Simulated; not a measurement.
# CaTiO3, PBE0: a self-consistent calculation at fixed positions

Program: an electronic-structure code (development build), plane waves with its own PAW datasets. The cell matches entry 1567490 of the Crystallography Open Database, at 0.942 times its volume per atom.

## Input

Lengths are in Å, energies in eV and positions fractional. Keys for the starting density, mixing and convergence are left out.

```yaml
crystal:
  lattice:
    - [3.820223, 0.0, 0.0]
    - [0.0, 3.820223, 0.0]
    - [0.0, 0.0, 3.820223]
  atoms:
    - { symbol: Ca, position: [0.0, 0.0, 0.0] }
    - { symbol: Ti, position: [0.5, 0.5, 0.5] }
    - { symbol: O, position: [0.5, 0.5, 0.0] }
    - { symbol: O, position: [0.0, 0.5, 0.5] }
    - { symbol: O, position: [0.5, 0.0, 0.5] }
kpoints:
  mp_grid: { grid: [3, 3, 3], shift: [0, 0, 0] }
magnetization:
  spin_polarized: false
scf:
  occupations: { method: gaussian, width: 0.0735 }
hamiltonian:
  pseudopotentials: { kind: paw }
  xc: pbe0
basis:
  ecutwfc: 420
```

## Result

The hybrid ran on the mesh above. Its free energy and density were then corrected to a 5×5×5 mesh, by adding the change that a PBE run showed between the two meshes.

- Free energy: -6027.5274 eV per cell, -1205.5055 eV per atom (its zero depends on the PAW datasets)
- Valence electrons: 40
- k-points at the start of the run: 4
- Spin: not polarised

Electrons near each atom are the smooth valence density's integral over a sphere (radii in Å: Ca 1.40, Ti 1.40, O 0.95). The spheres may overlap, only waves up to 11 Å⁻¹ are summed, and the values aren't ionic charges.

| Atom | Electrons |
|---|---|
| Ca 1 | 8.33 |
| Ti 2 | 12.42 |
| O 3 | 5.82 |
| O 4 | 5.82 |
| O 5 | 5.82 |

Long-wave Fourier components of the smooth valence density, as its integral over the cell times exp(-iG·r), in electrons:

| h k l | d, Å | Re | Im |
|---|---|---|---|
| 0 0 1 | 3.820 | -6.86 | 0.00 |
| 0 1 0 | 3.820 | -6.86 | 0.00 |
| 1 0 0 | 3.820 | -6.86 | 0.00 |
| 0 1 1 | 2.701 | 7.35 | 0.00 |
| 0 1 -1 | 2.701 | 7.35 | 0.00 |
| 1 0 1 | 2.701 | 7.35 | 0.00 |
| 1 0 -1 | 2.701 | 7.35 | 0.00 |
| 1 1 0 | 2.701 | 7.35 | 0.00 |
| 1 -1 0 | 2.701 | 7.35 | 0.00 |
| 1 1 1 | 2.206 | 9.20 | 0.00 |
| 1 1 -1 | 2.206 | 9.20 | 0.00 |
| 1 -1 1 | 2.206 | 9.20 | 0.00 |
| 1 -1 -1 | 2.206 | 9.20 | 0.00 |
| 0 0 2 | 1.910 | 16.4 | 0.00 |

This state isn't known to be the ground state.
